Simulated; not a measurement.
# NaRuZr2F11, a composed functional: a self-consistent calculation at fixed positions

Program: an electronic-structure code (development build), plane waves with its own PAW datasets. The cell is a known structure type with other elements put in, then strained and with its atoms displaced. It was generated, and needn't be a real material.

## Input

Lengths are in Å, energies in eV and positions fractional. Keys for the starting density, mixing and convergence are left out.

```yaml
crystal:
  lattice:
    - [4.45047, 3.502861, 0.00882]
    - [4.391433, -3.423377, 0.098146]
    - [3.259292, 0.122318, -7.091341]
  atoms:
    - { symbol: Na, position: [0.977344, 0.965754, 0.027745] }
    - { symbol: Ru, position: [0.958149, 0.97562, 0.521764] }
    - { symbol: Zr, position: [0.479588, 0.521349, 0.767327] }
    - { symbol: Zr, position: [0.511347, 0.489265, 0.248173] }
    - { symbol: F, position: [0.538847, 0.49682, 0.490752] }
    - { symbol: F, position: [0.308583, 0.686325, 0.990417] }
    - { symbol: F, position: [0.670318, 0.278693, 0.018819] }
    - { symbol: F, position: [0.252154, 0.255458, 0.353619] }
    - { symbol: F, position: [0.718845, 0.787606, 0.652468] }
    - { symbol: F, position: [0.253407, 0.290615, 0.879638] }
    - { symbol: F, position: [0.745514, 0.705182, 0.127485] }
    - { symbol: F, position: [0.212218, 0.832717, 0.718895] }
    - { symbol: F, position: [0.209633, 0.798958, 0.299283] }
    - { symbol: F, position: [0.793475, 0.193218, 0.327916] }
    - { symbol: F, position: [0.770266, 0.212236, 0.704751] }
kpoints:
  mp_grid: { grid: [4, 4, 3], shift: [0.0, 0.0, 0.5] }
magnetization:
  spin_polarized: false
scf:
  occupations: { method: fermi_dirac }
  lower_state_search: "off"
hamiltonian:
  pseudopotentials: { kind: paw }
  xc: { exchange: b88, correlation: vwn5 }
basis:
  ecutwfc: 420
```

## Result

- Free energy: -24957.1329 eV per cell, -1663.8089 eV per atom (its zero depends on the PAW datasets)
- Energy extrapolated to zero smearing: -24957.1304 eV per cell
- Valence electrons: 126
- k-points at the start of the run: 26
- Spin: not polarised

Electrons near each atom are the smooth valence density's integral over a sphere (radii in Å: Na 1.40, Ru 1.40, Zr 1.40, F 0.96). The spheres may overlap, only waves up to 11 Å⁻¹ are summed, and the values aren't ionic charges.

| Atom | Electrons |
|---|---|
| Na 1 | 8.57 |
| Ru 2 | 15.48 |
| Zr 3 | 10.50 |
| Zr 4 | 10.55 |
| F 5 | 6.83 |
| F 6 | 6.78 |
| F 7 | 6.73 |
| F 8 | 6.75 |
| F 9 | 6.92 |
| F 10 | 6.80 |
| F 11 | 6.85 |
| F 12 | 6.75 |
| F 13 | 6.73 |
| F 14 | 6.79 |
| F 15 | 6.75 |

Long-wave Fourier components of the smooth valence density, as its integral over the cell times exp(-iG·r), in electrons:

| h k l | d, Å | Re | Im |
|---|---|---|---|
| 0 0 1 | 7.128 | -4.86 | 0.31 |
| 1 0 0 | 5.271 | -4.78 | 5.11 |
| 0 1 0 | 5.244 | -0.15 | 2.81 |
| 1 0 1 | 4.969 | -5.44 | -6.49 |
| 0 1 1 | 4.823 | -12.4 | 4.48 |
| 1 1 1 | 4.354 | -7.35 | 0.97 |
| 1 1 0 | 4.039 | 51.0 | 7.52 |
| 0 1 -1 | 3.804 | -5.06 | -1.69 |
| 1 0 -1 | 3.757 | -5.75 | -4.49 |
| 0 0 2 | 3.564 | -0.77 | -0.98 |
| 1 -1 0 | 3.462 | 30.5 | 1.15 |
| 1 1 2 | 3.459 | 3.19 | 7.44 |
| 1 0 2 | 3.443 | 40.8 | 1.47 |
| 0 1 2 | 3.352 | 34.3 | -7.60 |

This state isn't known to be the ground state.
